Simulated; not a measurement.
# H3MgLa, r2SCAN: a self-consistent calculation at fixed positions

Program: an electronic-structure code (development build), plane waves with its own PAW datasets. The cell is a known structure type with other elements put in, at an estimated volume. It was generated, and needn't be a real material.

## Input

Lengths are in Å, energies in eV and positions fractional. Keys for the starting density, mixing and convergence are left out.

```yaml
crystal:
  lattice:
    - [3.965232, 0.0, 0.0]
    - [0.0, 3.965232, 0.0]
    - [0.0, 0.0, 3.965232]
  atoms:
    - { symbol: H, position: [0.0, 0.5, 0.5] }
    - { symbol: H, position: [0.5, 0.0, 0.5] }
    - { symbol: H, position: [0.5, 0.5, 0.0] }
    - { symbol: Mg, position: [0.5, 0.5, 0.5] }
    - { symbol: La, position: [0.0, 0.0, 0.0] }
kpoints:
  mp_grid: { grid: [5, 5, 5], shift: [0.5, 0.5, 0.5] }
magnetization:
  spin_polarized: false
scf:
  occupations: { method: gaussian, width: 0.0127 }
  lower_state_search: "off"
hamiltonian:
  pseudopotentials: { kind: paw }
  xc: r2scan
basis:
  ecutwfc: 500
```

## Result

- Free energy: -8239.9090 eV per cell, -1647.9818 eV per atom (its zero depends on the PAW datasets)
- Energy extrapolated to zero smearing: -8239.9083 eV per cell
- Valence electrons: 24
- k-points at the start of the run: 10
- Spin: not polarised

Electrons near each atom are the smooth valence density's integral over a sphere (radii in Å: H 0.66, Mg 1.40, La 1.40). The spheres may overlap, only waves up to 11 Å⁻¹ are summed, and the values aren't ionic charges.

| Atom | Electrons |
|---|---|
| H 1 | 0.65 |
| H 2 | 0.65 |
| H 3 | 0.65 |
| Mg 4 | 9.16 |
| La 5 | 8.25 |

Long-wave Fourier components of the smooth valence density, as its integral over the cell times exp(-iG·r), in electrons:

| h k l | d, Å | Re | Im |
|---|---|---|---|
| 0 0 1 | 3.965 | -2.85 | 0.00 |
| 0 1 0 | 3.965 | -2.85 | 0.00 |
| 1 0 0 | 3.965 | -2.85 | 0.00 |
| 0 1 1 | 2.804 | 9.66 | 0.00 |
| 0 1 -1 | 2.804 | 9.66 | 0.00 |
| 1 0 1 | 2.804 | 9.66 | 0.00 |
| 1 0 -1 | 2.804 | 9.66 | 0.00 |
| 1 1 0 | 2.804 | 9.66 | 0.00 |
| 1 -1 0 | 2.804 | 9.66 | 0.00 |
| 1 1 1 | 2.289 | -2.38 | 0.00 |
| 1 1 -1 | 2.289 | -2.38 | 0.00 |
| 1 -1 1 | 2.289 | -2.38 | 0.00 |
| 1 -1 -1 | 2.289 | -2.38 | 0.00 |
| 0 0 2 | 1.983 | 8.64 | 0.00 |

This state isn't known to be the ground state.
